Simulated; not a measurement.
# LuNa2Cl6, a composed functional: a self-consistent calculation at fixed positions

Program: an electronic-structure code (development build), plane waves with its own PAW datasets. The cell is a known structure type with other elements put in, at an estimated volume. It was generated, and needn't be a real material.

## Input

Lengths are in Å, energies in eV and positions fractional. Keys for the starting density, mixing and convergence are left out.

```yaml
crystal:
  lattice:
    - [0.0, 4.899984, 4.899984]
    - [4.899984, 0.0, 4.899984]
    - [4.899984, 4.899984, 0.0]
  atoms:
    - { symbol: Lu, position: [0.0, 0.0, 0.0] }
    - { symbol: Na, position: [0.25, 0.25, 0.25] }
    - { symbol: Na, position: [0.75, 0.75, 0.75] }
    - { symbol: Cl, position: [0.76, 0.24, 0.24] }
    - { symbol: Cl, position: [0.24, 0.76, 0.24] }
    - { symbol: Cl, position: [0.24, 0.76, 0.76] }
    - { symbol: Cl, position: [0.76, 0.24, 0.76] }
    - { symbol: Cl, position: [0.24, 0.24, 0.76] }
    - { symbol: Cl, position: [0.76, 0.76, 0.24] }
kpoints:
  mp_grid: { grid: [3, 3, 3], shift: [0.0, 0.0, 0.0] }
magnetization:
  spin_polarized: false
scf:
  occupations: { method: fermi_dirac, width: 0.0579 }
  lower_state_search: "off"
hamiltonian:
  pseudopotentials: { kind: paw }
  xc: { exchange: r2scan, correlation: pbe }
basis:
  ecutwfc: 500
```

## Result

- Free energy: -24236.0117 eV per cell, -2692.8902 eV per atom (its zero depends on the PAW datasets)
- Energy extrapolated to zero smearing: -24235.9525 eV per cell
- Valence electrons: 85
- k-points at the start of the run: 4
- Spin: not polarised

Electrons near each atom are the smooth valence density's integral over a sphere (radii in Å: Lu 1.40, Na 1.40, Cl 1.28). The spheres may overlap, only waves up to 11 Å⁻¹ are summed, and the values aren't ionic charges.

| Atom | Electrons |
|---|---|
| Lu 1 | 23.51 |
| Na 2 | 8.03 |
| Na 3 | 8.03 |
| Cl 4 | 6.30 |
| Cl 5 | 6.30 |
| Cl 6 | 6.30 |
| Cl 7 | 6.30 |
| Cl 8 | 6.30 |
| Cl 9 | 6.30 |

Long-wave Fourier components of the smooth valence density, as its integral over the cell times exp(-iG·r), in electrons:

| h k l | d, Å | Re | Im |
|---|---|---|---|
| 0 0 1 | 5.658 | 24.1 | 0.00 |
| 0 1 0 | 5.658 | 24.1 | 0.00 |
| 1 0 0 | 5.658 | 24.1 | 0.00 |
| 1 1 1 | 5.658 | 24.1 | 0.00 |
| 0 1 1 | 4.900 | 17.0 | 0.00 |
| 1 0 1 | 4.900 | 17.0 | 0.00 |
| 1 1 0 | 4.900 | 17.0 | 0.00 |
| 0 1 -1 | 3.465 | 24.1 | 0.00 |
| 1 0 -1 | 3.465 | 24.1 | 0.00 |
| 1 1 2 | 3.465 | 24.1 | 0.00 |
| 1 2 1 | 3.465 | 24.1 | 0.00 |
| 1 -1 0 | 3.465 | 24.1 | 0.00 |
| 2 1 1 | 3.465 | 24.1 | 0.00 |
| 1 2 2 | 2.955 | 16.6 | 0.00 |

This state isn't known to be the ground state.
